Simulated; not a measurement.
# Ba2V2H2Ti2, PBE: a self-consistent calculation at fixed positions

Program: an electronic-structure code (development build), plane waves with its own PAW datasets. The cell is a known structure type with other elements put in, at an estimated volume. It was generated, and needn't be a real material.

## Input

Lengths are in Å, energies in eV and positions fractional. Keys for the starting density, mixing and convergence are left out.

```yaml
crystal:
  lattice:
    - [4.225539, 0.0, 0.0]
    - [-2.112769, 3.659424, 0.0]
    - [0.0, 0.0, 9.820972]
  atoms:
    - { symbol: Ba, position: [0.0, 0.0, 0.0] }
    - { symbol: Ba, position: [0.0, 0.0, 0.5] }
    - { symbol: V, position: [0.6667, 0.3333, 0.27545], spin: 2.0 }
    - { symbol: V, position: [0.6667, 0.3333, 0.77545], spin: 2.0 }
    - { symbol: H, position: [0.6667, 0.3333, 0.43685] }
    - { symbol: H, position: [0.6667, 0.3333, 0.93685] }
    - { symbol: Ti, position: [0.3333, 0.6667, 0.2212], spin: 1.0 }
    - { symbol: Ti, position: [0.3333, 0.6667, 0.7212], spin: 1.0 }
kpoints:
  mp_grid: { grid: [5, 5, 2], shift: [0.0, 0.0, 0.5] }
magnetization:
  spin_polarized: true
scf:
  occupations: { method: fermi_dirac, width: 0.0705 }
hamiltonian:
  pseudopotentials: { kind: paw }
  xc: pbe
basis:
  ecutwfc: 420
```

## Result

- Free energy: -22748.4125 eV per cell, -2843.5516 eV per atom (its zero depends on the PAW datasets)
- Energy extrapolated to zero smearing: -22748.3477 eV per cell
- Valence electrons: 72
- k-points at the start of the run: 15
- Spin: collinear
- Total spin moment of the cell: about 4.8 μB

Electrons near each atom are the smooth valence density's integral over a sphere (radii in Å: Ba 1.40, V 1.40, H 0.66, Ti 1.40). The spheres may overlap, only waves up to 11 Å⁻¹ are summed, and the values aren't ionic charges. The spin moments are the program's own, from other spheres that don't overlap.

| Atom | Electrons | Spin moment, μB |
|---|---|---|
| Ba 1 | 7.49 | 0.01 |
| Ba 2 | 7.49 | 0.01 |
| V 3 | 12.42 | 0.92 |
| V 4 | 12.42 | 0.92 |
| H 5 | 0.75 | 0.00 |
| H 6 | 0.75 | 0.00 |
| Ti 7 | 11.00 | 0.41 |
| Ti 8 | 11.00 | 0.41 |

Long-wave Fourier components of the smooth valence density, as its integral over the cell times exp(-iG·r), in electrons:

| h k l | d, Å | Re | Im |
|---|---|---|---|
| 0 0 2 | 4.910 | -24.7 | 1.34 |
| 0 1 0 | 3.659 | -9.25 | -3.44 |
| 1 0 0 | 3.659 | -9.25 | 3.44 |
| 1 -1 0 | 3.659 | -9.27 | -3.44 |
| 0 1 2 | 2.934 | 30.2 | 0.29 |
| 0 1 -2 | 2.934 | 10.9 | 1.58 |
| 1 0 2 | 2.934 | 10.9 | -1.58 |
| 1 0 -2 | 2.934 | 30.2 | -0.29 |
| 1 -1 2 | 2.934 | 30.2 | 0.28 |
| 1 -1 -2 | 2.934 | 10.9 | 1.58 |
| 0 0 4 | 2.455 | 24.9 | 1.21 |
| 1 1 0 | 2.113 | 26.1 | 0.00 |
| 2 -1 0 | 2.113 | 26.1 | 0.00 |
| 1 -2 0 | 2.113 | 26.1 | 0.00 |

This state isn't known to be the ground state.
